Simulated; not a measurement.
# I4Tl2Ag2, r2SCAN: a self-consistent calculation at fixed positions

Program: an electronic-structure code (development build), plane waves with its own PAW datasets. The cell is a known structure type with other elements put in, at an estimated volume, with no exact symmetry. It was generated, and needn't be a real material.

## Input

Lengths are in Å, energies in eV and positions fractional. Keys for the starting density, mixing and convergence are left out.

```yaml
crystal:
  lattice:
    - [-4.26087255, 4.23033838, 3.91443922]
    - [4.21744355, -4.22891169, 3.86560095]
    - [4.34774876, 4.31578791, -3.91288606]
  atoms:
    - { symbol: I, position: [0.720583, 0.202803, 0.899969] }
    - { symbol: I, position: [0.178019, 0.309783, 0.508071] }
    - { symbol: I, position: [0.314977, 0.830946, 0.135018] }
    - { symbol: I, position: [0.805237, 0.680724, 0.47076] }
    - { symbol: Tl, position: [0.266438, 0.277937, 0.013543] }
    - { symbol: Tl, position: [0.756287, 0.747992, 0.990699] }
    - { symbol: Ag, position: [0.238091, 0.721734, 0.501199] }
    - { symbol: Ag, position: [0.780437, 0.262294, 0.520106] }
kpoints:
  mp_grid: { grid: [3, 3, 3], shift: [0.5, 0.0, 0.5] }
magnetization:
  spin_polarized: false
scf:
  occupations: { method: fermi_dirac, width: 0.0297 }
  lower_state_search: "off"
hamiltonian:
  pseudopotentials: { kind: paw }
  xc: r2scan
basis:
  ecutwfc: 500
```

## Result

- Free energy: -68241.1216 eV per cell, -8530.1402 eV per atom (its zero depends on the PAW datasets)
- Energy extrapolated to zero smearing: -68241.1216 eV per cell
- Valence electrons: 132
- k-points at the start of the run: 14
- Spin: not polarised

Electrons near each atom are the smooth valence density's integral over a sphere (radii in Å: I 1.40, Tl 1.40, Ag 1.40). The spheres may overlap, only waves up to 11 Å⁻¹ are summed, and the values aren't ionic charges.

| Atom | Electrons |
|---|---|
| I 1 | 15.07 |
| I 2 | 15.11 |
| I 3 | 15.07 |
| I 4 | 15.09 |
| Tl 5 | 11.12 |
| Tl 6 | 11.12 |
| Ag 7 | 17.86 |
| Ag 8 | 17.89 |

Long-wave Fourier components of the smooth valence density, as its integral over the cell times exp(-iG·r), in electrons:

| h k l | d, Å | Re | Im |
|---|---|---|---|
| 0 0 1 | 6.111 | -19.9 | -2.36 |
| 1 -1 0 | 5.988 | -21.2 | 4.50 |
| 1 0 -1 | 5.790 | -3.56 | 0.08 |
| 1 0 0 | 5.754 | 6.62 | 1.36 |
| 0 1 -1 | 5.751 | 0.46 | -0.07 |
| 0 1 0 | 5.727 | -6.35 | -1.59 |
| 1 -1 -1 | 4.282 | 16.1 | -1.96 |
| 1 -1 1 | 4.272 | 7.87 | -4.75 |
| 1 1 -1 | 3.890 | 2.84 | -1.56 |
| 1 0 -2 | 3.471 | 36.4 | 1.14 |
| 0 1 -2 | 3.460 | -23.1 | -1.94 |
| 1 0 1 | 3.448 | -32.1 | 4.30 |
| 0 1 1 | 3.444 | 33.8 | -3.15 |
| 2 -1 -1 | 3.426 | -29.7 | -0.40 |

This state isn't known to be the ground state.
